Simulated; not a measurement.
# Sn4In4Ba2, PBE: a self-consistent calculation at fixed positions

Program: an electronic-structure code (development build), plane waves with its own PAW datasets. The cell is a known structure type with other elements put in, then strained and with its atoms displaced. It was generated, and needn't be a real material.

## Input

Lengths are in Å, energies in eV and positions fractional. Keys for the starting density, mixing and convergence are left out.

```yaml
crystal:
  lattice:
    - [5.144548, -0.090339, 0.12932]
    - [-0.090339, 4.978907, 0.009322]
    - [0.312408, 0.022519, 12.280363]
  atoms:
    - { symbol: Sn, position: [0.998169, 0.518595, 0.850804] }
    - { symbol: Sn, position: [0.529202, 0.956194, 0.136768] }
    - { symbol: In, position: [0.011984, 0.438176, 0.604642] }
    - { symbol: In, position: [0.530289, 0.967132, 0.377] }
    - { symbol: Ba, position: [0.022264, 0.524848, 0.245267] }
    - { symbol: Ba, position: [0.459854, 0.952777, 0.762825] }
    - { symbol: Sn, position: [0.030239, 0.022875, 0.50263] }
    - { symbol: Sn, position: [0.566188, 0.489612, 0.49045] }
    - { symbol: In, position: [0.000906, 0.992233, 0.009569] }
    - { symbol: In, position: [0.576207, 0.51013, 0.001039] }
kpoints:
  mp_grid: { grid: [4, 4, 2], shift: [0.0, 0.5, 0.0] }
magnetization:
  spin_polarized: false
scf:
  occupations: { method: fermi_dirac }
  lower_state_search: "off"
hamiltonian:
  pseudopotentials: { kind: paw }
  xc: pbe
basis:
  ecutwfc: 420
```

## Result

- Free energy: -58388.7831 eV per cell, -5838.8783 eV per atom (its zero depends on the PAW datasets)
- Energy extrapolated to zero smearing: -58388.6940 eV per cell
- Valence electrons: 128
- k-points at the start of the run: 16
- Spin: not polarised

Electrons near each atom are the smooth valence density's integral over a sphere (radii in Å: Sn 1.40, In 1.40, Ba 1.40). The spheres may overlap, only waves up to 11 Å⁻¹ are summed, and the values aren't ionic charges.

| Atom | Electrons |
|---|---|
| Sn 1 | 12.27 |
| Sn 2 | 12.31 |
| In 3 | 11.67 |
| In 4 | 11.54 |
| Ba 5 | 7.35 |
| Ba 6 | 7.35 |
| Sn 7 | 12.37 |
| Sn 8 | 12.29 |
| In 9 | 11.45 |
| In 10 | 11.49 |

Long-wave Fourier components of the smooth valence density, as its integral over the cell times exp(-iG·r), in electrons:

| h k l | d, Å | Re | Im |
|---|---|---|---|
| 0 0 1 | 12.268 | -2.98 | -1.87 |
| 0 0 2 | 6.134 | 29.4 | 0.27 |
| 1 0 0 | 5.137 | 2.46 | 8.02 |
| 0 1 0 | 4.976 | -0.10 | 4.28 |
| 1 0 1 | 4.826 | 2.93 | 21.3 |
| 1 0 -1 | 4.655 | -5.58 | -15.8 |
| 0 1 1 | 4.620 | 5.28 | -9.60 |
| 0 1 -1 | 4.604 | -3.08 | 25.1 |
| 0 0 3 | 4.090 | -11.4 | -3.43 |
| 1 0 2 | 4.040 | 1.05 | 5.64 |
| 0 1 2 | 3.874 | -4.02 | -7.87 |
| 0 1 -2 | 3.855 | 3.51 | -1.76 |
| 1 0 -2 | 3.844 | 3.12 | 9.87 |
| 1 -1 0 | 3.640 | -8.29 | 1.56 |

This state isn't known to be the ground state.
